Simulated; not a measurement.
# Ge4As8, a composed functional: a self-consistent calculation at fixed positions

Program: an electronic-structure code (development build), plane waves with its own PAW datasets. The cell is a known structure type with other elements put in, at an estimated volume. It was generated, and needn't be a real material.

## Input

Lengths are in Å, energies in eV and positions fractional. Keys for the starting density, mixing and convergence are left out.

```yaml
crystal:
  lattice:
    - [7.277218, 0.0, 0.0]
    - [0.0, 4.637339, 0.0]
    - [0.0, 0.0, 8.676498]
  atoms:
    - { symbol: Ge, position: [0.2527, 0.25, 0.394] }
    - { symbol: Ge, position: [0.2473, 0.75, 0.894] }
    - { symbol: Ge, position: [0.7527, 0.25, 0.106] }
    - { symbol: Ge, position: [0.7473, 0.75, 0.606] }
    - { symbol: As, position: [0.02094, 0.25, 0.68091] }
    - { symbol: As, position: [0.47906, 0.75, 0.18091] }
    - { symbol: As, position: [0.52094, 0.25, 0.81909] }
    - { symbol: As, position: [0.97906, 0.75, 0.31909] }
    - { symbol: As, position: [0.15515, 0.25, 0.07414] }
    - { symbol: As, position: [0.34485, 0.75, 0.57414] }
    - { symbol: As, position: [0.65515, 0.25, 0.42586] }
    - { symbol: As, position: [0.84485, 0.75, 0.92586] }
kpoints:
  mp_grid: { grid: [3, 4, 2], shift: [0.0, 0.5, 0.0] }
magnetization:
  spin_polarized: false
scf:
  occupations: { method: cold, width: 0.0119 }
  lower_state_search: "off"
hamiltonian:
  pseudopotentials: { kind: paw }
  xc: { exchange: r2scan, correlation: pbesol }
basis:
  ecutwfc: 500
```

## Result

- Free energy: -56183.3041 eV per cell, -4681.9420 eV per atom (its zero depends on the PAW datasets)
- Energy extrapolated to zero smearing: -56183.3039 eV per cell
- Valence electrons: 176
- k-points at the start of the run: 8
- Spin: not polarised

Electrons near each atom are the smooth valence density's integral over a sphere (radii in Å: Ge 1.40, As 1.40). The spheres may overlap, only waves up to 11 Å⁻¹ are summed, and the values aren't ionic charges.

| Atom | Electrons |
|---|---|
| Ge 1 | 12.50 |
| Ge 2 | 12.50 |
| Ge 3 | 12.50 |
| Ge 4 | 12.50 |
| As 5 | 13.59 |
| As 6 | 13.59 |
| As 7 | 13.59 |
| As 8 | 13.59 |
| As 9 | 13.63 |
| As 10 | 13.63 |
| As 11 | 13.63 |
| As 12 | 13.63 |

Long-wave Fourier components of the smooth valence density, as its integral over the cell times exp(-iG·r), in electrons:

| h k l | d, Å | Re | Im |
|---|---|---|---|
| 1 0 1 | 5.576 | 5.00 | 0.00 |
| 1 0 -1 | 5.576 | 5.00 | 0.00 |
| 0 0 2 | 4.338 | 8.30 | 0.00 |
| 0 1 1 | 4.090 | -5.83 | 0.00 |
| 0 1 -1 | 4.090 | 5.83 | 0.00 |
| 1 0 2 | 3.726 | 7.01 | 0.00 |
| 1 0 -2 | 3.726 | -7.01 | 0.00 |
| 2 0 0 | 3.639 | -15.6 | 0.00 |
| 1 1 1 | 3.565 | 2.74 | 0.00 |
| 1 1 -1 | 3.565 | 2.74 | 0.00 |
| 1 -1 1 | 3.565 | -2.74 | 0.00 |
| 1 -1 -1 | 3.565 | -2.74 | 0.00 |
| 2 0 1 | 3.356 | -6.86 | 0.00 |
| 2 0 -1 | 3.356 | 6.86 | 0.00 |

This state isn't known to be the ground state.
